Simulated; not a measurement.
# P4Dy2Co4, r2SCAN: a self-consistent calculation at fixed positions

Program: an electronic-structure code (development build), plane waves with its own PAW datasets. The cell is a slab in vacuum. It was generated, and needn't be a real material.

## Input

Lengths are in Å, energies in eV and positions fractional. Keys for the starting density, mixing and convergence are left out.

```yaml
crystal:
  lattice:
    - [6.141853, 0.0, 0.0]
    - [-1.24815, -3.532633, 0.0]
    - [0.0, 0.0, 18.348421]
  atoms:
    - { symbol: P, position: [0.468103, 0.796742, 0.125085] }
    - { symbol: P, position: [0.694879, 0.912826, 0.320441] }
    - { symbol: P, position: [0.937354, 0.511885, 0.183088] }
    - { symbol: P, position: [0.184823, 0.698689, 0.378604] }
    - { symbol: Dy, position: [0.078221, 0.041836, 0.057471] }
    - { symbol: Dy, position: [0.33235, 0.227585, 0.249855] }
    - { symbol: Co, position: [0.508625, 0.737452, 0.008427] }
    - { symbol: Co, position: [0.757799, 0.925079, 0.205717] }
    - { symbol: Co, position: [0.629264, 0.353664, 0.104641] }
    - { symbol: Co, position: [0.87784, 0.520674, 0.300545] }
kpoints:
  mp_grid: { grid: [3, 5, 1], shift: [0.0, 0.0, 0.0] }
magnetization:
  spin_polarized: false
scf:
  occupations: { method: fermi_dirac }
  lower_state_search: standard
hamiltonian:
  pseudopotentials: { kind: paw }
  xc: r2scan
basis:
  ecutwfc: 500
```

## Result

- Free energy: -44791.0199 eV per cell, -4479.1020 eV per atom (its zero depends on the PAW datasets)
- Energy extrapolated to zero smearing: -44790.5980 eV per cell
- Valence electrons: 128
- k-points at the start of the run: 8
- Spin: not polarised

Electrons near each atom are the smooth valence density's integral over a sphere (radii in Å: P 1.39, Dy 1.40, Co 1.39). The spheres may overlap, only waves up to 11 Å⁻¹ are summed, and the values aren't ionic charges.

| Atom | Electrons |
|---|---|
| P 1 | 5.30 |
| P 2 | 4.82 |
| P 3 | 5.09 |
| P 4 | 4.10 |
| Dy 5 | 17.74 |
| Dy 6 | 17.77 |
| Co 7 | 16.40 |
| Co 8 | 17.49 |
| Co 9 | 17.21 |
| Co 10 | 17.27 |

Long-wave Fourier components of the smooth valence density, as the integral over the cell of the density times exp(-iG·r), in electrons:

| h k l | d, Å | Re | Im |
|---|---|---|---|
| 0 0 1 | 18.348 | 47.6 | -85.7 |
| 0 0 2 | 9.174 | -16.9 | -28.9 |
| 0 0 3 | 6.116 | 18.4 | 0.94 |
| 1 0 0 | 5.791 | -7.74 | 16.3 |
| 1 0 1 | 5.522 | 1.02 | 2.88 |
| 1 0 -1 | 5.522 | -30.8 | 5.46 |
| 1 0 2 | 4.897 | -1.27 | -2.56 |
| 1 0 -2 | 4.897 | -17.8 | -22.0 |
| 0 0 4 | 4.587 | 22.9 | -26.7 |
| 1 0 3 | 4.205 | 0.80 | -8.62 |
| 1 0 -3 | 4.205 | 5.40 | -9.27 |
| 0 0 5 | 3.670 | -3.55 | -26.2 |
| 1 0 4 | 3.596 | -9.44 | -20.6 |
| 1 0 -4 | 3.596 | -2.86 | 0.49 |

This state isn't known to be the ground state. Spin polarisation was switched off, and a magnetic state may lie much lower.
